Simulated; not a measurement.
# CrCl4Tl2, PBE with spin-orbit coupling: a self-consistent calculation at fixed positions

Program: an electronic-structure code (development build), plane waves with its own PAW datasets. The cell is a known structure type with other elements put in, at an estimated volume. It was generated, and needn't be a real material.

## Input

Lengths are in Å, energies in eV and positions fractional. Keys for the starting density, mixing and convergence are left out.

```yaml
crystal:
  lattice:
    - [7.215563, 0.0, 0.0]
    - [0.0, 7.215563, 0.0]
    - [0.0, 0.0, 4.313422]
  atoms:
    - { symbol: Cr, position: [0.0, 0.0, 0.0], spin: 3, spin_axis: [0.0, 0.0, 1.0] }
    - { symbol: Cl, position: [0.2278, 0.2278, 0.0] }
    - { symbol: Cl, position: [0.7722, 0.2278, 0.0] }
    - { symbol: Cl, position: [0.7722, 0.7722, 0.0] }
    - { symbol: Cl, position: [0.2278, 0.7722, 0.0] }
    - { symbol: Tl, position: [0.0, 0.5, 0.5] }
    - { symbol: Tl, position: [0.5, 0.0, 0.5] }
kpoints:
  mp_grid: { grid: [3, 3, 4], shift: [0.5, 0.5, 0.0] }
magnetization:
  noncollinear: true
  spin_orbit: true
scf:
  occupations: { method: cold, width: 0.0139 }
hamiltonian:
  pseudopotentials: { kind: paw_fr }
  xc: pbe
basis:
  ecutwfc: 420
```

## Result

- Free energy: -30662.4903 eV per cell, -4380.3558 eV per atom (its zero depends on the PAW datasets)
- Energy extrapolated to zero smearing: -30662.4903 eV per cell
- Valence electrons: 68
- k-points at the start of the run: 9
- Spin: spinor wavefunctions
- Total spin moment of the cell: about (0.0, 0.0, 4.0) μB

Electrons near each atom are the smooth valence density's integral over a sphere (radii in Å: Cr 1.40, Cl 1.28, Tl 1.40). The spheres may overlap, only waves up to 11 Å⁻¹ are summed, and the values aren't ionic charges. The spin moments are the program's own, under a smooth weight round each atom that overlaps its neighbours', so an atom can show some of a neighbour's spin and they needn't add up to the total.

| Atom | Electrons | Spin moment (x, y, z), μB |
|---|---|---|
| Cr 1 | 13.25 | 0.00, 0.00, 3.23 |
| Cl 2 | 6.22 | 0.00, 0.00, 0.04 |
| Cl 3 | 6.22 | 0.00, 0.00, 0.04 |
| Cl 4 | 6.22 | 0.00, 0.00, 0.04 |
| Cl 5 | 6.22 | 0.00, 0.00, 0.04 |
| Tl 6 | 11.10 | 0.00, 0.00, 0.01 |
| Tl 7 | 11.10 | 0.00, 0.00, 0.01 |

Long-wave Fourier components of the smooth valence density, as its integral over the cell times exp(-iG·r), in electrons:

| h k l | d, Å | Re | Im |
|---|---|---|---|
| 0 1 0 | 7.216 | 16.2 | 0.00 |
| 1 0 0 | 7.216 | 16.2 | 0.00 |
| 1 1 0 | 5.102 | -7.93 | 0.00 |
| 1 -1 0 | 5.102 | -7.93 | 0.00 |
| 0 0 1 | 4.313 | 13.2 | 0.00 |
| 0 1 1 | 3.702 | 13.0 | 0.00 |
| 0 1 -1 | 3.702 | 13.0 | 0.00 |
| 1 0 1 | 3.702 | 13.0 | 0.00 |
| 1 0 -1 | 3.702 | 13.0 | 0.00 |
| 0 2 0 | 3.608 | 9.77 | 0.00 |
| 2 0 0 | 3.608 | 9.77 | 0.00 |
| 1 1 1 | 3.294 | 25.4 | 0.00 |
| 1 1 -1 | 3.294 | 25.4 | 0.00 |
| 1 -1 1 | 3.294 | 25.4 | 0.00 |

This state isn't known to be the ground state.
